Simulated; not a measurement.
# Hg3Sr3O6, a composed functional: a self-consistent calculation at fixed positions

Program: an electronic-structure code (development build), plane waves with its own PAW datasets. The cell is a known structure type with other elements put in, at an estimated volume, with no exact symmetry. It was generated, and needn't be a real material.

## Input

Lengths are in Å, energies in eV and positions fractional. Keys for the starting density, mixing and convergence are left out.

```yaml
crystal:
  lattice:
    - [3.85540666, 0.00315466, -0.02348846]
    - [-1.92497104, 3.3851074, 0.01087286]
    - [-0.11636731, -0.00498591, 19.30392582]
  atoms:
    - { symbol: Hg, position: [0.396769, 0.993823, 0.681311] }
    - { symbol: Hg, position: [0.007738, 0.448794, 0.319313] }
    - { symbol: Hg, position: [0.522353, 0.611827, 0.002744] }
    - { symbol: Sr, position: [0.362434, 0.007911, 0.161491] }
    - { symbol: Sr, position: [0.070411, 0.388804, 0.843058] }
    - { symbol: Sr, position: [0.65446, 0.667357, 0.506652] }
    - { symbol: O, position: [0.679435, 0.621626, 0.095295] }
    - { symbol: O, position: [0.39718, 0.036889, 0.773752] }
    - { symbol: O, position: [0.032744, 0.399823, 0.437007] }
    - { symbol: O, position: [0.634588, 0.687295, 0.894936] }
    - { symbol: O, position: [0.978925, 0.411572, 0.231508] }
    - { symbol: O, position: [0.385131, 0.966016, 0.579821] }
kpoints:
  mp_grid: { grid: [5, 5, 1], shift: [0.5, 0.0, 0.5] }
magnetization:
  spin_polarized: false
scf:
  occupations: { method: gaussian, width: 0.019 }
  lower_state_search: "off"
hamiltonian:
  pseudopotentials: { kind: paw }
  xc: { exchange: rpw86, correlation: pbe }
basis:
  ecutwfc: 420
```

## Result

- Free energy: -55870.2876 eV per cell, -4655.8573 eV per atom (its zero depends on the PAW datasets)
- Energy extrapolated to zero smearing: -55870.2876 eV per cell
- Valence electrons: 126
- k-points at the start of the run: 13
- Spin: not polarised

Electrons near each atom are the smooth valence density's integral over a sphere (radii in Å: Hg 1.40, Sr 1.40, O 0.95). The spheres may overlap, only waves up to 11 Å⁻¹ are summed, and the values aren't ionic charges.

| Atom | Electrons |
|---|---|
| Hg 1 | 19.13 |
| Hg 2 | 19.17 |
| Hg 3 | 18.83 |
| Sr 4 | 8.08 |
| Sr 5 | 8.20 |
| Sr 6 | 8.06 |
| O 7 | 5.70 |
| O 8 | 5.77 |
| O 9 | 5.51 |
| O 10 | 5.62 |
| O 11 | 5.91 |
| O 12 | 5.64 |

Long-wave Fourier components of the smooth valence density, as the integral over the cell of the density times exp(-iG·r), in electrons:

| h k l | d, Å | Re | Im |
|---|---|---|---|
| 0 0 1 | 19.303 | 4.33 | 0.85 |
| 0 0 2 | 9.651 | -4.50 | -1.20 |
| 0 0 3 | 6.434 | 17.2 | 0.81 |
| 0 0 4 | 4.826 | 6.77 | -2.91 |
| 0 0 5 | 3.861 | -9.58 | -3.83 |
| 0 1 0 | 3.387 | -15.1 | 8.29 |
| 1 0 0 | 3.353 | -15.5 | -7.30 |
| 1 -1 0 | 3.348 | -18.3 | 4.73 |
| 0 1 -1 | 3.336 | -6.43 | -18.2 |
| 0 1 1 | 3.335 | -17.7 | 40.6 |
| 1 0 -1 | 3.309 | -26.0 | 35.4 |
| 1 -1 -1 | 3.305 | 15.9 | 3.58 |
| 1 0 1 | 3.297 | -6.07 | -20.0 |
| 1 -1 1 | 3.293 | 36.1 | 9.59 |

This state isn't known to be the ground state.
